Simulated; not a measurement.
# Zr2S2Ge2, PBE: a self-consistent calculation at fixed positions

Program: an electronic-structure code (development build), plane waves with its own PAW datasets. The cell is strained, with displaced atoms. It was generated, and needn't be a real material.

## Input

Lengths are in Å, energies in eV and positions fractional. Keys for the starting density, mixing and convergence are left out.

```yaml
crystal:
  lattice:
    - [3.747388, -0.077889, -0.076489]
    - [-0.077889, 3.615028, 0.018568]
    - [-0.169157, 0.041064, 8.240043]
  atoms:
    - { symbol: Zr, position: [0.062576, 0.43094, 0.273182] }
    - { symbol: Zr, position: [0.478685, 0.993733, 0.731786] }
    - { symbol: S, position: [0.982107, 0.544296, 0.615994] }
    - { symbol: S, position: [0.502169, 0.995789, 0.381574] }
    - { symbol: Ge, position: [0.999686, 0.898389, 0.99098] }
    - { symbol: Ge, position: [0.53901, 0.494526, 0.025664] }
kpoints:
  mp_grid: { grid: [5, 5, 3], shift: [0.5, 0.0, 0.0] }
magnetization:
  spin_polarized: false
scf:
  occupations: { method: fermi_dirac }
  lower_state_search: "off"
hamiltonian:
  pseudopotentials: { kind: paw }
  xc: pbe
basis:
  ecutwfc: 420
```

## Result

- Free energy: -18767.5626 eV per cell, -3127.9271 eV per atom (its zero depends on the PAW datasets)
- Energy extrapolated to zero smearing: -18767.5471 eV per cell
- Valence electrons: 64
- k-points at the start of the run: 38
- Spin: not polarised

Electrons near each atom are the smooth valence density's integral over a sphere (radii in Å: Zr 1.40, S 1.32, Ge 1.40). The spheres may overlap, only waves up to 11 Å⁻¹ are summed, and the values aren't ionic charges.

| Atom | Electrons |
|---|---|
| Zr 1 | 10.03 |
| Zr 2 | 9.91 |
| S 3 | 5.37 |
| S 4 | 5.44 |
| Ge 5 | 13.27 |
| Ge 6 | 13.29 |

Long-wave Fourier components of the smooth valence density, as its integral over the cell times exp(-iG·r), in electrons:

| h k l | d, Å | Re | Im |
|---|---|---|---|
| 0 0 1 | 8.235 | 15.4 | -1.40 |
| 0 0 2 | 4.117 | 7.32 | -1.79 |
| 1 0 0 | 3.743 | -0.17 | -0.75 |
| 0 1 0 | 3.612 | -1.32 | 4.29 |
| 1 0 -1 | 3.461 | 1.79 | 9.08 |
| 1 0 1 | 3.356 | -1.21 | -3.52 |
| 0 1 1 | 3.319 | -5.78 | 15.8 |
| 0 1 -1 | 3.297 | 2.10 | -4.99 |
| 1 0 -2 | 2.827 | -0.23 | 3.17 |
| 0 0 3 | 2.745 | 23.6 | -2.81 |
| 0 1 2 | 2.727 | -1.39 | 12.7 |
| 1 0 2 | 2.715 | 2.49 | 6.73 |
| 0 1 -2 | 2.704 | -2.50 | 1.56 |
| 1 -1 0 | 2.655 | 3.48 | -5.31 |

This state isn't known to be the ground state.
